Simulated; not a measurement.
# Al2Cu, PBE: a self-consistent calculation at fixed positions

Program: an electronic-structure code (development build), plane waves with its own PAW datasets. The cell is a known structure type with other elements put in, then strained and with its atoms displaced. It was generated, and needn't be a real material.

## Input

Lengths are in Å, energies in eV and positions fractional. Keys for the starting density, mixing and convergence are left out.

```yaml
crystal:
  lattice:
    - [3.902857, 0.102699, -0.040375]
    - [-1.862489, 3.444761, 0.000751]
    - [-0.038295, -0.021287, 3.671149]
  atoms:
    - { symbol: Al, position: [0.346923, 0.643043, 0.521936] }
    - { symbol: Al, position: [0.611127, 0.33652, 0.489891] }
    - { symbol: Cu, position: [0.006633, 0.984116, 0.003463] }
kpoints:
  mp_grid: { grid: [5, 5, 5], shift: [0.5, 0.5, 0.5] }
magnetization:
  spin_polarized: false
scf:
  occupations: { method: fermi_dirac }
  lower_state_search: "off"
hamiltonian:
  pseudopotentials: { kind: paw }
  xc: pbe
basis:
  ecutwfc: 420
```

## Result

- Free energy: -7696.4807 eV per cell, -2565.4936 eV per atom (its zero depends on the PAW datasets)
- Energy extrapolated to zero smearing: -7696.4556 eV per cell
- Valence electrons: 25
- k-points at the start of the run: 63
- Spin: not polarised

Electrons near each atom are the smooth valence density's integral over a sphere (radii in Å: Al 1.40, Cu 1.40). The spheres may overlap, only waves up to 11 Å⁻¹ are summed, and the values aren't ionic charges.

| Atom | Electrons |
|---|---|
| Al 1 | 2.46 |
| Al 2 | 2.47 |
| Cu 3 | 18.31 |

Long-wave Fourier components of the smooth valence density, as its integral over the cell times exp(-iG·r), in electrons:

| h k l | d, Å | Re | Im |
|---|---|---|---|
| 0 0 1 | 3.670 | 13.7 | -0.27 |
| 0 1 0 | 3.492 | 14.4 | 1.48 |
| 1 0 0 | 3.481 | 14.2 | -0.82 |
| 1 -1 0 | 3.332 | 14.8 | -2.17 |
| 1 0 -1 | 2.556 | 13.7 | -0.23 |
| 0 1 -1 | 2.543 | 13.5 | 1.64 |
| 0 1 1 | 2.517 | 13.4 | 1.04 |
| 1 0 1 | 2.497 | 13.4 | -0.82 |
| 1 -1 -1 | 2.482 | 13.0 | -1.58 |
| 1 -1 1 | 2.452 | 12.8 | -2.14 |
| 1 1 0 | 2.046 | 11.3 | 0.61 |
| 1 -2 0 | 1.955 | 10.4 | -2.67 |
| 2 -1 0 | 1.949 | 10.5 | -2.11 |
| 0 0 2 | 1.835 | 10.5 | -0.45 |

This state isn't known to be the ground state.
